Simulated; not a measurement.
# Fe2YBF, r2SCAN: a self-consistent calculation at fixed positions

Program: an electronic-structure code (development build), plane waves with its own PAW datasets. The cell is a crystal's, with a point defect. It was generated, and needn't be a real material.

## Input

Lengths are in Å, energies in eV and positions fractional. Keys for the starting density, mixing and convergence are left out.

```yaml
crystal:
  lattice:
    - [0.075641, 3.555394, -0.019416]
    - [3.696404, 0.075641, 0.079292]
    - [1.779193, 1.841676, -4.963362]
  atoms:
    - { symbol: Fe, position: [0.666455, 0.221826, 0.49755] }
    - { symbol: Fe, position: [0.207287, 0.810256, 0.509677] }
    - { symbol: "Y", position: [0.022653, 0.001162, 0.989802] }
    - { symbol: B, position: [0.331809, 0.405574, 0.205966] }
    - { symbol: F, position: [0.587875, 0.566512, 0.79104] }
kpoints:
  mp_grid: { grid: [5, 5, 4], shift: [0.0, 0.5, 0.5] }
magnetization:
  spin_polarized: false
scf:
  occupations: { method: fermi_dirac }
  lower_state_search: "off"
hamiltonian:
  pseudopotentials: { kind: paw }
  xc: r2scan
basis:
  ecutwfc: 500
```

## Result

- Free energy: -13793.9382 eV per cell, -2758.7876 eV per atom (its zero depends on the PAW datasets)
- Energy extrapolated to zero smearing: -13793.8344 eV per cell
- Valence electrons: 53
- k-points at the start of the run: 50
- Spin: not polarised

Electrons near each atom are the smooth valence density's integral over a sphere (radii in Å: Fe 1.40, Y 1.40, B 1.15, F 0.96). The spheres may overlap, only waves up to 11 Å⁻¹ are summed, and the values aren't ionic charges.

| Atom | Electrons |
|---|---|
| Fe 1 | 15.84 |
| Fe 2 | 15.79 |
| Y 3 | 8.95 |
| B 4 | 2.60 |
| F 5 | 6.70 |

Long-wave Fourier components of the smooth valence density, as its integral over the cell times exp(-iG·r), in electrons:

| h k l | d, Å | Re | Im |
|---|---|---|---|
| 0 0 1 | 4.990 | -17.8 | 4.92 |
| 0 1 0 | 3.512 | 6.43 | 0.63 |
| 0 1 1 | 3.414 | -6.43 | -2.01 |
| 1 0 1 | 3.360 | 4.09 | -2.52 |
| 1 0 0 | 3.334 | -2.61 | -0.55 |
| 1 1 1 | 2.615 | -8.14 | -3.45 |
| 0 1 -1 | 2.526 | 0.21 | 3.98 |
| 1 -1 0 | 2.508 | -7.86 | -10.4 |
| 0 0 2 | 2.495 | 19.2 | 1.49 |
| 1 0 2 | 2.443 | 2.32 | -4.84 |
| 0 1 2 | 2.420 | 13.9 | -3.58 |
| 1 0 -1 | 2.414 | 7.43 | 3.90 |
| 1 1 0 | 2.337 | 23.3 | 1.46 |
| 1 1 2 | 2.296 | 20.0 | 8.17 |

This state isn't known to be the ground state.
